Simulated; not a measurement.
# SnB2O6Mg, PBE: a self-consistent calculation at fixed positions

Program: an electronic-structure code (development build), plane waves with its own PAW datasets. The cell is strained, with displaced atoms. It was generated, and needn't be a real material.

## Input

Lengths are in Å, energies in eV and positions fractional. Keys for the starting density, mixing and convergence are left out.

```yaml
crystal:
  lattice:
    - [2.519126, 4.164104, -0.00865]
    - [-2.259015, 4.013929, -0.02117]
    - [-2.332482, 1.269711, 4.926983]
  atoms:
    - { symbol: Sn, position: [0.489242, 0.925349, 0.517621] }
    - { symbol: B, position: [0.250007, 0.450568, 0.806804] }
    - { symbol: B, position: [0.738739, 0.530332, 0.16844] }
    - { symbol: O, position: [0.533337, 0.227232, 0.73048] }
    - { symbol: O, position: [0.247886, 0.76566, 0.726672] }
    - { symbol: O, position: [0.955826, 0.504967, 0.73965] }
    - { symbol: O, position: [0.469694, 0.774569, 0.249347] }
    - { symbol: O, position: [0.760538, 0.186017, 0.265098] }
    - { symbol: O, position: [0.053434, 0.500325, 0.281714] }
    - { symbol: Mg, position: [0.995324, 0.991791, 0.998938] }
kpoints:
  mp_grid: { grid: [5, 5, 4], shift: [0.5, 0.5, 0.0] }
magnetization:
  spin_polarized: false
scf:
  occupations: { method: fermi_dirac }
  lower_state_search: "off"
hamiltonian:
  pseudopotentials: { kind: paw }
  xc: pbe
basis:
  ecutwfc: 420
```

## Result

- Free energy: -11667.7770 eV per cell, -1166.7777 eV per atom (its zero depends on the PAW datasets)
- Energy extrapolated to zero smearing: -11667.7770 eV per cell
- Valence electrons: 66
- k-points at the start of the run: 51
- Spin: not polarised

Electrons near each atom are the smooth valence density's integral over a sphere (radii in Å: Sn 1.40, B 1.15, O 0.95, Mg 1.40). The spheres may overlap, only waves up to 11 Å⁻¹ are summed, and the values aren't ionic charges.

| Atom | Electrons |
|---|---|
| Sn 1 | 12.81 |
| B 2 | 5.35 |
| B 3 | 4.25 |
| O 4 | 5.80 |
| O 5 | 6.03 |
| O 6 | 5.96 |
| O 7 | 5.89 |
| O 8 | 5.83 |
| O 9 | 5.74 |
| Mg 10 | 9.43 |

Long-wave Fourier components of the smooth valence density, as the integral over the cell of the density times exp(-iG·r), in electrons:

| h k l | d, Å | Re | Im |
|---|---|---|---|
| 0 0 1 | 4.938 | -4.13 | 1.31 |
| 1 0 0 | 4.075 | -1.82 | -0.63 |
| 1 1 0 | 3.944 | -0.43 | -2.60 |
| 0 1 1 | 3.863 | -0.48 | -4.27 |
| 1 0 -1 | 3.676 | 8.32 | 2.38 |
| 1 1 1 | 3.564 | 8.09 | 3.12 |
| 0 1 0 | 3.539 | 6.88 | 4.77 |
| 1 0 1 | 2.790 | 19.9 | 0.45 |
| 1 1 -1 | 2.753 | 18.7 | 4.14 |
| 0 1 2 | 2.709 | 21.2 | 1.00 |
| 0 0 2 | 2.469 | -10.8 | -1.97 |
| 2 1 0 | 2.431 | 3.86 | 5.03 |
| 1 0 -2 | 2.427 | 0.15 | -3.47 |
| 0 1 -1 | 2.393 | 0.67 | -1.83 |

This state isn't known to be the ground state.
